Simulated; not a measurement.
# Mn2As2ZnC, r2SCAN: a self-consistent calculation at fixed positions

Program: an electronic-structure code (development build), plane waves with its own PAW datasets. The cell is a crystal's, with a point defect. It was generated, and needn't be a real material.

## Input

Lengths are in Å, energies in eV and positions fractional. Keys for the starting density, mixing and convergence are left out.

```yaml
crystal:
  lattice:
    - [4.342873, 0.046434, 0.013103]
    - [-2.131223, 3.621527, 0.01715]
    - [0.021009, 0.04388, 6.847583]
  atoms:
    - { symbol: Mn, position: [0.355795, 0.664179, 0.332992] }
    - { symbol: Mn, position: [0.697262, 0.331792, 0.610484] }
    - { symbol: As, position: [0.291882, 0.616541, 0.77567] }
    - { symbol: As, position: [0.679987, 0.332581, 0.241755] }
    - { symbol: Zn, position: [0.04013, 0.033144, 0.995248] }
    - { symbol: C, position: [0.120209, 0.114198, 0.496328] }
kpoints:
  mp_grid: { grid: [5, 5, 3], shift: [0.5, 0.0, 0.0] }
magnetization:
  spin_polarized: false
scf:
  occupations: { method: methfessel_paxton, width: 0.0595 }
  lower_state_search: "off"
hamiltonian:
  pseudopotentials: { kind: paw }
  xc: r2scan
basis:
  ecutwfc: 500
```

## Result

- Free energy: -21106.1411 eV per cell, -3517.6902 eV per atom (its zero depends on the PAW datasets)
- Energy extrapolated to zero smearing: -21106.1408 eV per cell
- Valence electrons: 76
- k-points at the start of the run: 38
- Spin: not polarised

Electrons near each atom are the smooth valence density's integral over a sphere (radii in Å: Mn 1.40, As 1.40, Zn 1.40, C 1.06). The spheres may overlap, only waves up to 11 Å⁻¹ are summed, and the values aren't ionic charges.

| Atom | Electrons |
|---|---|
| Mn 1 | 14.24 |
| Mn 2 | 14.20 |
| As 3 | 13.93 |
| As 4 | 14.07 |
| Zn 5 | 10.88 |
| C 6 | 3.21 |

Long-wave Fourier components of the smooth valence density, as its integral over the cell times exp(-iG·r), in electrons:

| h k l | d, Å | Re | Im |
|---|---|---|---|
| 0 0 1 | 6.847 | -7.20 | -3.06 |
| 1 0 0 | 3.766 | -7.72 | -3.10 |
| 1 -1 0 | 3.695 | -11.4 | 2.49 |
| 0 1 0 | 3.644 | -14.4 | -6.11 |
| 0 0 2 | 3.424 | -13.2 | 1.67 |
| 1 0 1 | 3.316 | 17.9 | 0.27 |
| 1 0 -1 | 3.284 | 6.40 | -10.9 |
| 1 -1 -1 | 3.254 | 16.6 | 1.67 |
| 1 -1 1 | 3.250 | 8.78 | 2.31 |
| 0 1 1 | 3.234 | 10.0 | 2.24 |
| 0 1 -1 | 3.200 | 13.9 | 3.89 |
| 1 0 2 | 2.548 | 35.6 | 0.47 |
| 1 0 -2 | 2.519 | -1.73 | 4.07 |
| 1 -1 -2 | 2.513 | 36.0 | -9.21 |

This state isn't known to be the ground state.
